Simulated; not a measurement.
# Ti2C4, r2SCAN: a self-consistent calculation at fixed positions

Program: an electronic-structure code (development build), plane waves with its own PAW datasets. The cell is a known structure type with other elements put in, then strained and with its atoms displaced. It was generated, and needn't be a real material.

## Input

Lengths are in Å, energies in eV and positions fractional. Keys for the starting density, mixing and convergence are left out.

```yaml
crystal:
  lattice:
    - [-0.003102, 3.116345, 3.116748]
    - [3.109784, 0.003813, 3.109834]
    - [3.116227, 3.115874, -0.00263]
  atoms:
    - { symbol: Ti, position: [0.016656, 0.984372, 0.983873] }
    - { symbol: Ti, position: [0.236567, 0.253588, 0.249612] }
    - { symbol: C, position: [0.564747, 0.629856, 0.660541] }
    - { symbol: C, position: [0.148864, 0.609206, 0.672005] }
    - { symbol: C, position: [0.655103, 0.620964, 0.125858] }
    - { symbol: C, position: [0.611781, 0.096285, 0.649771] }
kpoints:
  mp_grid: { grid: [5, 5, 5], shift: [0.5, 0.5, 0.5] }
magnetization:
  spin_polarized: false
scf:
  occupations: { method: cold, width: 0.0309 }
  lower_state_search: "off"
hamiltonian:
  pseudopotentials: { kind: paw }
  xc: r2scan
basis:
  ecutwfc: 500
```

## Result

- Free energy: -6003.7794 eV per cell, -1000.6299 eV per atom (its zero depends on the PAW datasets)
- Energy extrapolated to zero smearing: -6003.7792 eV per cell
- Valence electrons: 40
- k-points at the start of the run: 63
- Spin: not polarised

Electrons near each atom are the smooth valence density's integral over a sphere (radii in Å: Ti 1.40, C 1.06). The spheres may overlap, only waves up to 11 Å⁻¹ are summed, and the values aren't ionic charges.

| Atom | Electrons |
|---|---|
| Ti 1 | 11.05 |
| Ti 2 | 11.01 |
| C 3 | 3.50 |
| C 4 | 3.52 |
| C 5 | 3.41 |
| C 6 | 3.40 |

Long-wave Fourier components of the smooth valence density, as its integral over the cell times exp(-iG·r), in electrons:

| h k l | d, Å | Re | Im |
|---|---|---|---|
| 1 0 0 | 3.600 | 4.57 | -6.28 |
| 0 0 1 | 3.600 | 5.87 | -2.52 |
| 1 1 1 | 3.595 | 3.09 | 6.40 |
| 0 1 0 | 3.590 | 4.36 | -3.49 |
| 1 1 0 | 3.115 | -0.05 | -0.43 |
| 0 1 1 | 3.115 | -1.28 | 1.76 |
| 1 0 1 | 3.114 | 1.65 | -0.93 |
| 1 0 -1 | 2.206 | 10.3 | 0.38 |
| 2 1 1 | 2.204 | 10.8 | 0.53 |
| 1 1 2 | 2.203 | 10.3 | 1.09 |
| 1 -1 0 | 2.201 | 10.4 | 0.16 |
| 0 1 -1 | 2.201 | 10.6 | 0.08 |
| 1 2 1 | 2.199 | 10.5 | 0.28 |
| 2 1 0 | 1.880 | 5.11 | 5.06 |

This state isn't known to be the ground state.
